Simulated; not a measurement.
# CaI2, HSE06: a self-consistent calculation at fixed positions

Program: an electronic-structure code (development build), plane waves with its own PAW datasets. The cell is a known structure type with other elements put in, then strained and with its atoms displaced. It was generated, and needn't be a real material.

## Input

Lengths are in Å, energies in eV and positions fractional. Keys for the starting density, mixing and convergence are left out.

```yaml
crystal:
  lattice:
    - [-0.015892, 3.763346, -0.024763]
    - [3.793842, -0.015892, 0.018766]
    - [1.855553, 1.91783, -6.785265]
  atoms:
    - { symbol: Ca, position: [0.820771, 0.970432, 0.056366] }
    - { symbol: I, position: [0.270837, 0.340447, 0.26917] }
    - { symbol: I, position: [0.623877, 0.653655, 0.750955] }
kpoints:
  mp_grid: { grid: [3, 3, 2], shift: [0, 0, 0] }
magnetization:
  spin_polarized: false
scf:
  occupations: { method: fermi_dirac }
hamiltonian:
  pseudopotentials: { kind: paw }
  xc: hse06
basis:
  ecutwfc: 420
```

## Result

The hybrid ran on the mesh above. Its free energy and density were then corrected to a 5×5×3 mesh, by adding the change that a PBE run showed between the two meshes.

- Free energy: -16856.7988 eV per cell, -5618.9329 eV per atom (its zero depends on the PAW datasets)
- Valence electrons: 44
- k-points at the start of the run: 10
- Spin: not polarised

Electrons near each atom are the smooth valence density's integral over a sphere (radii in Å: Ca 1.40, I 1.40). The spheres may overlap, only waves up to 11 Å⁻¹ are summed, and the values aren't ionic charges.

| Atom | Electrons |
|---|---|
| Ca 1 | 8.46 |
| I 2 | 15.25 |
| I 3 | 15.17 |

Long-wave Fourier components of the smooth valence density, as its integral over the cell times exp(-iG·r), in electrons:

| h k l | d, Å | Re | Im |
|---|---|---|---|
| 0 0 1 | 6.782 | 6.24 | -2.73 |
| 0 1 0 | 3.663 | -6.79 | 0.95 |
| 0 1 1 | 3.644 | -12.6 | -0.23 |
| 1 0 1 | 3.638 | -15.2 | -0.87 |
| 1 0 0 | 3.614 | -7.20 | 2.41 |
| 0 0 2 | 3.391 | -17.4 | -1.23 |
| 0 1 -1 | 2.920 | 21.7 | 4.21 |
| 1 0 2 | 2.911 | 15.4 | 4.42 |
| 0 1 2 | 2.892 | 17.2 | -4.05 |
| 1 0 -1 | 2.874 | 17.0 | 12.3 |
| 1 -1 0 | 2.683 | 20.2 | 9.65 |
| 1 1 1 | 2.661 | 18.4 | 8.67 |
| 1 -1 1 | 2.509 | 5.09 | 2.92 |
| 1 -1 -1 | 2.481 | -1.52 | 3.43 |

This state isn't known to be the ground state.
